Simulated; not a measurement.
# Al12As11, r2SCAN: a self-consistent calculation at fixed positions

Program: an electronic-structure code (development build), plane waves with its own PAW datasets. The cell is a crystal's, with a point defect. It was generated, and needn't be a real material.

## Input

Lengths are in Å, energies in eV and positions fractional. Keys for the starting density, mixing and convergence are left out.

```yaml
crystal:
  lattice:
    - [0.0, 5.62625794, 5.62625794]
    - [5.62625794, 0.0, 5.62625794]
    - [8.43938691, 8.43938691, 0.0]
  atoms:
    - { symbol: Al, position: [0.0, 0.0, 0.0] }
    - { symbol: Al, position: [0.0, 0.0, 0.333333333] }
    - { symbol: Al, position: [0.0, 0.0, 0.666666667] }
    - { symbol: Al, position: [0.0, 0.5, 0.0] }
    - { symbol: Al, position: [0.0, 0.5, 0.333333333] }
    - { symbol: Al, position: [0.00590207, 0.498032643, 0.665355096], spin: 0.25 }
    - { symbol: Al, position: [0.5, 0.0, 0.0] }
    - { symbol: Al, position: [0.5, 0.0, 0.333333333] }
    - { symbol: Al, position: [0.498032643, 0.00590207, 0.665355096], spin: 0.25 }
    - { symbol: Al, position: [0.498032643, 0.498032643, 0.003934713], spin: 0.25 }
    - { symbol: Al, position: [0.5, 0.5, 0.333333333] }
    - { symbol: Al, position: [0.498032643, 0.498032643, 0.665355096], spin: 0.25 }
    - { symbol: As, position: [0.125, 0.125, 0.083333333] }
    - { symbol: As, position: [0.125, 0.125, 0.416666667] }
    - { symbol: As, position: [0.125, 0.125, 0.75] }
    - { symbol: As, position: [0.125, 0.625, 0.083333333] }
    - { symbol: As, position: [0.125, 0.625, 0.416666667] }
    - { symbol: As, position: [0.125, 0.625, 0.75] }
    - { symbol: As, position: [0.625, 0.125, 0.083333333] }
    - { symbol: As, position: [0.625, 0.125, 0.416666667] }
    - { symbol: As, position: [0.625, 0.125, 0.75] }
    - { symbol: As, position: [0.625, 0.625, 0.083333333] }
    - { symbol: As, position: [0.625, 0.625, 0.416666667] }
kpoints:
  mp_grid: { grid: [3, 3, 2], shift: [0.0, 0.0, 0.5] }
magnetization:
  spin_polarized: true
scf:
  occupations: { method: gaussian, width: 0.0387 }
hamiltonian:
  pseudopotentials: { kind: paw }
  xc: r2scan
basis:
  ecutwfc: 500
```

## Result

- Free energy: -60005.5673 eV per cell, -2608.9377 eV per atom (its zero depends on the PAW datasets)
- Energy extrapolated to zero smearing: -60005.5661 eV per cell
- Valence electrons: 201
- k-points at the start of the run: 6
- Spin: collinear

Electrons near each atom are the smooth valence density's integral over a sphere (radii in Å: Al 1.40, As 1.40). The spheres may overlap, only waves up to 11 Å⁻¹ are summed, and the values aren't ionic charges. The spin moments are the program's own, from other spheres that don't overlap.

| Atom | Electrons | Spin moment, μB |
|---|---|---|
| Al 1 | 2.23 | 0.00 |
| Al 2 | 2.23 | 0.00 |
| Al 3 | 2.23 | 0.00 |
| Al 4 | 2.23 | 0.00 |
| Al 5 | 2.23 | 0.01 |
| Al 6 | 2.06 | 0.02 |
| Al 7 | 2.23 | 0.00 |
| Al 8 | 2.23 | 0.01 |
| Al 9 | 2.06 | 0.02 |
| Al 10 | 2.05 | 0.08 |
| Al 11 | 2.23 | 0.01 |
| Al 12 | 2.06 | 0.03 |
| As 13 | 14.39 | 0.00 |
| As 14 | 14.39 | 0.00 |
| As 15 | 14.38 | 0.00 |
| As 16 | 14.39 | 0.01 |
| As 17 | 14.39 | 0.00 |
| As 18 | 14.38 | 0.00 |
| As 19 | 14.39 | 0.01 |
| As 20 | 14.39 | 0.00 |
| As 21 | 14.38 | 0.00 |
| As 22 | 14.39 | 0.01 |
| As 23 | 14.39 | 0.01 |

Long-wave Fourier components of the smooth valence density, as its integral over the cell times exp(-iG·r), in electrons:

| h k l | d, Å | Re | Im |
|---|---|---|---|
| 0 0 1 | 9.745 | -0.05 | -14.4 |
| 1 1 1 | 6.891 | -13.9 | -0.09 |
| 0 1 0 | 6.497 | 9.59 | -9.76 |
| 0 1 1 | 6.497 | 9.73 | 9.70 |
| 1 0 0 | 6.497 | 9.59 | -9.76 |
| 1 0 1 | 6.497 | 9.73 | 9.70 |
| 1 1 0 | 5.626 | 0.00 | 13.3 |
| 1 1 2 | 5.626 | 0.10 | -13.3 |
| 0 0 2 | 4.872 | 12.7 | -0.08 |
| 0 1 2 | 4.727 | -8.97 | 8.97 |
| 0 1 -1 | 4.727 | -8.94 | -8.86 |
| 1 0 2 | 4.727 | -8.97 | 8.97 |
| 1 0 -1 | 4.727 | -8.94 | -8.86 |
| 1 1 -1 | 3.978 | 11.8 | -0.03 |

This state isn't known to be the ground state.
